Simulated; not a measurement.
# Gd4W, a composed functional: a self-consistent calculation at fixed positions

Program: an electronic-structure code (development build), plane waves with its own PAW datasets. The cell is a known structure type with other elements put in, then strained and with its atoms displaced. It was generated, and needn't be a real material.

## Input

Lengths are in Å, energies in eV and positions fractional. Keys for the starting density, mixing and convergence are left out.

```yaml
crystal:
  lattice:
    - [0.013687, -0.112722, 4.727656]
    - [3.802308, -3.896903, 2.465759]
    - [3.769848, 3.87813, -2.443686]
  atoms:
    - { symbol: Gd, position: [0.324266, 0.85126, 0.578945] }
    - { symbol: Gd, position: [0.210198, 0.398936, 0.818719] }
    - { symbol: Gd, position: [0.608839, 0.220299, 0.414511] }
    - { symbol: Gd, position: [0.796683, 0.601645, 0.168799] }
    - { symbol: W, position: [0.04425, 0.964126, 0.022923] }
kpoints:
  mp_grid: { grid: [5, 4, 4], shift: [0.5, 0.5, 0.0] }
magnetization:
  spin_polarized: false
scf:
  occupations: { method: fermi_dirac, width: 0.0157 }
  lower_state_search: standard
hamiltonian:
  pseudopotentials: { kind: paw }
  xc: { exchange: r2scan, correlation: pbe }
basis:
  ecutwfc: 500
```

## Result

- Free energy: -47740.0103 eV per cell, -9548.0021 eV per atom (its zero depends on the PAW datasets)
- Energy extrapolated to zero smearing: -47740.0060 eV per cell
- Valence electrons: 86
- k-points at the start of the run: 40
- Spin: not polarised

Electrons near each atom are the smooth valence density's integral over a sphere (radii in Å: Gd 1.40, W 1.40). The spheres may overlap, only waves up to 11 Å⁻¹ are summed, and the values aren't ionic charges.

| Atom | Electrons |
|---|---|
| Gd 1 | 15.97 |
| Gd 2 | 15.95 |
| Gd 3 | 15.95 |
| Gd 4 | 15.96 |
| W 5 | 12.10 |

Long-wave Fourier components of the smooth valence density, as its integral over the cell times exp(-iG·r), in electrons:

| h k l | d, Å | Re | Im |
|---|---|---|---|
| 0 1 0 | 5.396 | -1.14 | -0.01 |
| 0 0 1 | 5.371 | -1.03 | -1.65 |
| 1 1 -1 | 4.108 | -7.29 | 1.36 |
| 1 1 0 | 4.018 | 1.26 | -0.21 |
| 1 0 -1 | 3.998 | -5.40 | 0.64 |
| 1 0 0 | 3.937 | 0.36 | -6.11 |
| 0 1 -1 | 3.828 | -11.3 | 3.68 |
| 0 1 1 | 3.786 | -6.32 | 4.96 |
| 1 2 -1 | 2.833 | -1.21 | 5.85 |
| 1 1 -2 | 2.818 | 45.2 | -1.49 |
| 1 2 0 | 2.794 | 45.3 | -4.04 |
| 1 0 -2 | 2.774 | -5.07 | 3.04 |
| 1 1 1 | 2.732 | -10.6 | -1.51 |
| 1 -1 -1 | 2.726 | 42.1 | 4.12 |

This state isn't known to be the ground state.
